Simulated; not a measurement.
# C2B4Li4, r2SCAN: a self-consistent calculation at fixed positions

Program: an electronic-structure code (development build), plane waves with its own PAW datasets. The cell is strained, with displaced atoms. It was generated, and needn't be a real material.

## Input

Lengths are in Å, energies in eV and positions fractional. Keys for the starting density, mixing and convergence are left out.

```yaml
crystal:
  lattice:
    - [4.242098, -0.037716, -0.067213]
    - [-0.037716, 4.226873, -0.057259]
    - [-0.115389, -0.098299, 7.221628]
  atoms:
    - { symbol: C, position: [0.00659, 0.48076, 0.211426] }
    - { symbol: C, position: [0.511926, 0.996229, 0.781115] }
    - { symbol: B, position: [0.244793, 0.528827, 0.040372] }
    - { symbol: B, position: [0.486766, 0.801203, 0.943031] }
    - { symbol: B, position: [0.764995, 0.505272, 0.069253] }
    - { symbol: B, position: [0.498618, 0.255454, 0.961969] }
    - { symbol: Li, position: [0.007373, 0.014053, 0.488434] }
    - { symbol: Li, position: [0.506659, 0.504719, 0.499131] }
    - { symbol: Li, position: [0.508865, 0.009591, 0.210679] }
    - { symbol: Li, position: [0.990947, 0.497477, 0.788349] }
kpoints:
  mp_grid: { grid: [4, 4, 3], shift: [0.5, 0.5, 0.0] }
magnetization:
  spin_polarized: false
scf:
  occupations: { method: fermi_dirac }
  lower_state_search: "off"
hamiltonian:
  pseudopotentials: { kind: paw }
  xc: r2scan
basis:
  ecutwfc: 500
```

## Result

- Free energy: -1944.9547 eV per cell, -194.4955 eV per atom (its zero depends on the PAW datasets)
- Energy extrapolated to zero smearing: -1944.9222 eV per cell
- Valence electrons: 32
- k-points at the start of the run: 24
- Spin: not polarised

Electrons near each atom are the smooth valence density's integral over a sphere (radii in Å: C 1.06, B 1.15, Li 1.40). The spheres may overlap, only waves up to 11 Å⁻¹ are summed, and the values aren't ionic charges.

| Atom | Electrons |
|---|---|
| C 1 | 3.91 |
| C 2 | 3.83 |
| B 3 | 3.32 |
| B 4 | 3.49 |
| B 5 | 3.50 |
| B 6 | 3.31 |
| Li 7 | 2.40 |
| Li 8 | 2.34 |
| Li 9 | 2.88 |
| Li 10 | 2.75 |

Long-wave Fourier components of the smooth valence density, as its integral over the cell times exp(-iG·r), in electrons:

| h k l | d, Å | Re | Im |
|---|---|---|---|
| 0 0 1 | 7.217 | 7.71 | -0.38 |
| 1 0 0 | 4.240 | -3.73 | 0.11 |
| 0 1 0 | 4.225 | -3.34 | -0.28 |
| 1 0 -1 | 3.708 | -3.15 | 2.79 |
| 0 1 -1 | 3.691 | -2.39 | -2.78 |
| 0 0 2 | 3.608 | 0.82 | -0.19 |
| 1 0 1 | 3.605 | -3.01 | -3.16 |
| 0 1 1 | 3.603 | -3.49 | 3.04 |
| 1 -1 0 | 3.021 | -5.71 | 0.49 |
| 1 1 0 | 2.966 | -4.95 | -0.32 |
| 1 0 -2 | 2.793 | -2.27 | 0.39 |
| 1 -1 -1 | 2.790 | -5.80 | 0.17 |
| 1 1 -1 | 2.784 | -5.24 | 0.68 |
| 1 -1 1 | 2.783 | -6.04 | -0.25 |

This state isn't known to be the ground state.
